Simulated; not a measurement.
# La4V4O12, PBE: a self-consistent calculation at fixed positions

Program: an electronic-structure code (development build), plane waves with its own PAW datasets. The cell is a known structure type with other elements put in, at an estimated volume. It was generated, and needn't be a real material.

## Input

Lengths are in Å, energies in eV and positions fractional. Keys for the starting density, mixing and convergence are left out.

```yaml
crystal:
  lattice:
    - [5.50272765, 3.17700217, 8.81284143]
    - [-2.75136383, 1.58850108, 4.40642071]
    - [0.0, -3.17700217, 4.40642071]
  atoms:
    - { symbol: La, position: [0.125, 0.25, 0.25], spin: 0.0 }
    - { symbol: La, position: [0.625, 0.25, 0.25], spin: 0.0 }
    - { symbol: La, position: [0.375, 0.75, 0.75], spin: 0.0 }
    - { symbol: La, position: [0.875, 0.75, 0.75], spin: 0.0 }
    - { symbol: V, position: [0.0, 0.0, 0.0], spin: 2.0 }
    - { symbol: V, position: [0.5, 0.0, 0.0], spin: 2.0 }
    - { symbol: V, position: [0.25, 0.5, 0.5], spin: -2.0 }
    - { symbol: V, position: [0.75, 0.5, 0.5], spin: -2.0 }
    - { symbol: O, position: [0.3984, 0.7032, 0.25], spin: 0.0 }
    - { symbol: O, position: [0.8984, 0.7032, 0.25], spin: 0.0 }
    - { symbol: O, position: [0.125, 0.7968, 0.7032], spin: 0.0 }
    - { symbol: O, position: [0.625, 0.7968, 0.7032], spin: 0.0 }
    - { symbol: O, position: [0.3516, 0.25, 0.7968], spin: 0.0 }
    - { symbol: O, position: [0.8516, 0.25, 0.7968], spin: 0.0 }
    - { symbol: O, position: [0.1016, 0.2968, 0.75], spin: 0.0 }
    - { symbol: O, position: [0.6016, 0.2968, 0.75], spin: 0.0 }
    - { symbol: O, position: [0.375, 0.2032, 0.2968], spin: 0.0 }
    - { symbol: O, position: [0.875, 0.2032, 0.2968], spin: 0.0 }
    - { symbol: O, position: [0.1484, 0.75, 0.2032], spin: 0.0 }
    - { symbol: O, position: [0.6484, 0.75, 0.2032], spin: 0.0 }
kpoints:
  mp_grid: { grid: [2, 4, 4], shift: [0.5, 0.5, 0.5] }
magnetization:
  spin_polarized: true
scf:
  occupations: { method: fermi_dirac }
hamiltonian:
  pseudopotentials: { kind: paw }
  xc: pbe
basis:
  ecutwfc: 420
```

## Result

- Free energy: -43487.4582 eV per cell, -2174.3729 eV per atom (its zero depends on the PAW datasets)
- Energy extrapolated to zero smearing: -43487.2370 eV per cell
- Valence electrons: 168
- k-points at the start of the run: 16
- Spin: collinear
- Total spin moment of the cell: about 0.0 μB

Electrons near each atom are the smooth valence density's integral over a sphere (radii in Å: La 1.40, V 1.40, O 0.95). The spheres may overlap, only waves up to 11 Å⁻¹ are summed, and the values aren't ionic charges. The spin moments are the program's own, from other spheres that don't overlap.

| Atom | Electrons | Spin moment, μB |
|---|---|---|
| La 1 | 8.21 | 0.00 |
| La 2 | 8.21 | 0.00 |
| La 3 | 8.21 | 0.00 |
| La 4 | 8.21 | 0.00 |
| V 5 | 13.41 | 1.08 |
| V 6 | 13.41 | 1.08 |
| V 7 | 13.41 | -1.08 |
| V 8 | 13.41 | -1.08 |
| O 9 | 5.75 | 0.00 |
| O 10 | 5.75 | 0.00 |
| O 11 | 5.75 | 0.00 |
| O 12 | 5.75 | 0.00 |
| O 13 | 5.75 | 0.00 |
| O 14 | 5.75 | 0.00 |
| O 15 | 5.75 | 0.00 |
| O 16 | 5.75 | 0.00 |
| O 17 | 5.75 | 0.00 |
| O 18 | 5.75 | 0.00 |
| O 19 | 5.75 | 0.00 |
| O 20 | 5.75 | 0.00 |

Long-wave Fourier components of the smooth valence density, as the integral over the cell of the density times exp(-iG·r), in electrons:

| h k l | d, Å | Re | Im |
|---|---|---|---|
| 2 1 0 | 3.865 | 34.4 | 0.00 |
| 2 0 1 | 3.865 | 34.4 | 0.00 |
| 0 1 1 | 3.865 | 34.4 | 0.00 |
| 2 0 -1 | 2.751 | 26.5 | 0.00 |
| 0 1 -1 | 2.751 | 26.5 | 0.00 |
| 2 -1 0 | 2.751 | 26.5 | 0.00 |
| 2 1 2 | 2.716 | 28.9 | 0.00 |
| 4 1 1 | 2.716 | 28.9 | 0.00 |
| 2 2 1 | 2.716 | 28.9 | 0.00 |
| 4 1 0 | 2.334 | -16.7 | 0.00 |
| 0 1 2 | 2.334 | 16.7 | 0.00 |
| 2 0 2 | 2.334 | -16.7 | 0.00 |
| 2 2 0 | 2.334 | 16.7 | 0.00 |
| 4 0 1 | 2.334 | 16.7 | 0.00 |

This state isn't known to be the ground state.
